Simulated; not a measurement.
# NaO2Cu, PBE: a self-consistent calculation at fixed positions

Program: an electronic-structure code (development build), plane waves with its own PAW datasets. The cell is strained, with displaced atoms. It was generated, and needn't be a real material.

## Input

Lengths are in Å, energies in eV and positions fractional. Keys for the starting density, mixing and convergence are left out.

```yaml
crystal:
  lattice:
    - [-0.030016, 2.738934, -0.037868]
    - [3.222037, -1.404161, -0.026145]
    - [0.005117, 1.44233, -5.343722]
  atoms:
    - { symbol: Na, position: [0.464043, 0.498652, 0.508136] }
    - { symbol: O, position: [0.295687, 0.882753, 0.228601] }
    - { symbol: O, position: [0.630272, 0.120123, 0.779601] }
    - { symbol: Cu, position: [0.99741, 0.016425, 0.009311] }
kpoints:
  mp_grid: { grid: [7, 6, 4], shift: [0.0, 0.0, 0.5] }
magnetization:
  spin_polarized: false
scf:
  occupations: { method: fermi_dirac }
  lower_state_search: "off"
hamiltonian:
  pseudopotentials: { kind: paw }
  xc: pbe
basis:
  ecutwfc: 420
```

## Result

- Free energy: -9245.2998 eV per cell, -2311.3249 eV per atom (its zero depends on the PAW datasets)
- Energy extrapolated to zero smearing: -9245.2944 eV per cell
- Valence electrons: 40
- k-points at the start of the run: 84
- Spin: not polarised

Electrons near each atom are the smooth valence density's integral over a sphere (radii in Å: Na 1.40, O 0.95, Cu 1.40). The spheres may overlap, only waves up to 11 Å⁻¹ are summed, and the values aren't ionic charges.

| Atom | Electrons |
|---|---|
| Na 1 | 8.45 |
| O 2 | 5.63 |
| O 3 | 5.64 |
| Cu 4 | 19.71 |

Long-wave Fourier components of the smooth valence density, as its integral over the cell times exp(-iG·r), in electrons:

| h k l | d, Å | Re | Im |
|---|---|---|---|
| 0 0 1 | 5.322 | 10.9 | -0.63 |
| 0 1 0 | 3.206 | 14.6 | -1.64 |
| 0 1 1 | 2.769 | 26.6 | -2.72 |
| 0 1 -1 | 2.724 | 15.5 | -0.30 |
| 0 0 2 | 2.661 | 12.0 | -1.83 |
| 1 -1 1 | 2.479 | 3.65 | -0.95 |
| 1 -1 0 | 2.459 | 11.8 | 1.11 |
| 1 0 1 | 2.450 | 12.0 | -0.97 |
| 1 0 0 | 2.414 | 3.39 | -2.00 |
| 1 -1 2 | 2.083 | 22.3 | 1.65 |
| 1 0 2 | 2.075 | 7.42 | -1.62 |
| 0 1 2 | 2.066 | 2.86 | -1.82 |
| 1 -1 -1 | 2.046 | 7.02 | 0.87 |
| 0 1 -2 | 2.030 | 0.59 | -0.67 |

This state isn't known to be the ground state.
